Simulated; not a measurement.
# Cs2Tb2Yb2F6, r2SCAN: a self-consistent calculation at fixed positions

Program: an electronic-structure code (development build), plane waves with its own PAW datasets. The cell is a known structure type with other elements put in, at an estimated volume. It was generated, and needn't be a real material.

## Input

Lengths are in Å, energies in eV and positions fractional. Keys for the starting density, mixing and convergence are left out.

```yaml
crystal:
  lattice:
    - [3.956014, 0.0, 0.0]
    - [1.978007, -7.382547, 0.0]
    - [0.0, 0.0, -10.366453]
  atoms:
    - { symbol: Cs, position: [0.74762, 0.50476, 0.25] }
    - { symbol: Cs, position: [0.25238, 0.49524, 0.75] }
    - { symbol: Tb, position: [0.0, 0.0, 0.5] }
    - { symbol: Tb, position: [0.0, 0.0, 0.0] }
    - { symbol: Yb, position: [0.45966, 0.08068, 0.25] }
    - { symbol: Yb, position: [0.54034, 0.91932, 0.75] }
    - { symbol: F, position: [0.37584, 0.24832, 0.45335] }
    - { symbol: F, position: [0.62416, 0.75168, 0.95335] }
    - { symbol: F, position: [0.62416, 0.75168, 0.54665] }
    - { symbol: F, position: [0.37584, 0.24832, 0.04665] }
    - { symbol: F, position: [0.06404, 0.87192, 0.25] }
    - { symbol: F, position: [0.93596, 0.12808, 0.75] }
kpoints:
  mp_grid: { grid: [5, 3, 2], shift: [0.5, 0.5, 0.0] }
magnetization:
  spin_polarized: false
scf:
  occupations: { method: cold, width: 0.04 }
hamiltonian:
  pseudopotentials: { kind: paw }
  xc: r2scan
basis:
  ecutwfc: 500
```

## Result

- Free energy: -63754.9301 eV per cell, -5312.9108 eV per atom (its zero depends on the PAW datasets)
- Energy extrapolated to zero smearing: -63754.9248 eV per cell
- Valence electrons: 146
- k-points at the start of the run: 16
- Spin: not polarised

Electrons near each atom are the smooth valence density's integral over a sphere (radii in Å: Cs 1.40, Tb 1.40, Yb 1.40, F 0.96). The spheres may overlap, only waves up to 11 Å⁻¹ are summed, and the values aren't ionic charges.

| Atom | Electrons |
|---|---|
| Cs 1 | 6.69 |
| Cs 2 | 6.69 |
| Tb 3 | 16.82 |
| Tb 4 | 16.82 |
| Yb 5 | 22.11 |
| Yb 6 | 22.11 |
| F 7 | 6.68 |
| F 8 | 6.68 |
| F 9 | 6.68 |
| F 10 | 6.68 |
| F 11 | 6.70 |
| F 12 | 6.70 |

Long-wave Fourier components of the smooth valence density, as its integral over the cell times exp(-iG·r), in electrons:

| h k l | d, Å | Re | Im |
|---|---|---|---|
| 0 1 0 | 7.383 | 68.4 | 0.00 |
| 0 1 1 | 6.013 | -18.7 | 0.00 |
| 0 1 -1 | 6.013 | 18.7 | 0.00 |
| 0 0 2 | 5.183 | -13.3 | 0.00 |
| 0 1 2 | 4.242 | -3.94 | 0.00 |
| 0 1 -2 | 4.242 | -3.94 | 0.00 |
| 1 0 0 | 3.821 | -14.9 | 0.00 |
| 1 1 0 | 3.821 | -14.9 | 0.00 |
| 0 2 0 | 3.691 | 29.8 | 0.00 |
| 1 0 1 | 3.585 | -10.3 | 0.00 |
| 1 0 -1 | 3.585 | 10.3 | 0.00 |
| 1 1 1 | 3.585 | 10.3 | 0.00 |
| 1 1 -1 | 3.585 | -10.3 | 0.00 |
| 0 2 1 | 3.477 | -19.5 | 0.00 |

This state isn't known to be the ground state.
